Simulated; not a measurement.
# Cl6Zr2Ti, PBE: a self-consistent calculation at fixed positions

Program: an electronic-structure code (development build), plane waves with its own PAW datasets. The cell is disordered. It was generated, and needn't be a real material.

## Input

Lengths are in Å, energies in eV and positions fractional. Keys for the starting density, mixing and convergence are left out.

```yaml
crystal:
  lattice:
    - [6.37104, -0.187392, 1.236751]
    - [0.595618, 6.640398, -0.257085]
    - [0.580553, 0.085011, 4.939927]
  atoms:
    - { symbol: Cl, position: [0.035591, 0.240496, 0.979615] }
    - { symbol: Cl, position: [0.095358, 0.873688, 0.617478] }
    - { symbol: Cl, position: [0.307544, 0.474542, 0.708376] }
    - { symbol: Cl, position: [0.252426, 0.191058, 0.404366] }
    - { symbol: Cl, position: [0.129117, 0.520336, 0.252602] }
    - { symbol: Cl, position: [0.439533, 0.7058, 0.306965] }
    - { symbol: Zr, position: [0.490477, 0.059516, 0.808518] }
    - { symbol: Zr, position: [0.746436, 0.523185, 0.773437] }
    - { symbol: Ti, position: [0.858043, 0.868955, 0.210876] }
kpoints:
  mp_grid: { grid: [3, 3, 4], shift: [0.0, 0.5, 0.5] }
magnetization:
  spin_polarized: false
scf:
  occupations: { method: fermi_dirac }
  lower_state_search: "off"
hamiltonian:
  pseudopotentials: { kind: paw }
  xc: pbe
basis:
  ecutwfc: 420
```

## Result

- Free energy: -17340.9896 eV per cell, -1926.7766 eV per atom (its zero depends on the PAW datasets)
- Energy extrapolated to zero smearing: -17340.7876 eV per cell
- Valence electrons: 78
- k-points at the start of the run: 18
- Spin: not polarised

Electrons near each atom are the smooth valence density's integral over a sphere (radii in Å: Cl 1.28, Zr 1.40, Ti 1.40). The spheres may overlap, only waves up to 11 Å⁻¹ are summed, and the values aren't ionic charges.

| Atom | Electrons |
|---|---|
| Cl 1 | 6.25 |
| Cl 2 | 6.22 |
| Cl 3 | 6.27 |
| Cl 4 | 6.25 |
| Cl 5 | 6.28 |
| Cl 6 | 6.19 |
| Zr 7 | 9.61 |
| Zr 8 | 9.62 |
| Ti 9 | 10.37 |

Long-wave Fourier components of the smooth valence density, as its integral over the cell times exp(-iG·r), in electrons:

| h k l | d, Å | Re | Im |
|---|---|---|---|
| 0 1 0 | 6.661 | -0.29 | 3.75 |
| 1 0 0 | 6.177 | 3.65 | -5.43 |
| 0 0 1 | 4.739 | 0.16 | 3.44 |
| 1 1 0 | 4.665 | -9.91 | 2.86 |
| 1 0 1 | 4.474 | -0.09 | -0.80 |
| 1 -1 0 | 4.404 | 8.25 | -0.13 |
| 0 1 -1 | 3.913 | -8.00 | -0.38 |
| 0 1 1 | 3.812 | 9.64 | -7.78 |
| 1 1 1 | 3.741 | 3.57 | -1.72 |
| 1 -1 1 | 3.688 | 11.7 | -4.13 |
| 0 2 0 | 3.330 | 7.32 | 0.32 |
| 1 0 -1 | 3.305 | 3.51 | 16.5 |
| 2 0 0 | 3.088 | -0.93 | 4.05 |
| 2 0 1 | 3.046 | 11.4 | 1.01 |

This state isn't known to be the ground state.
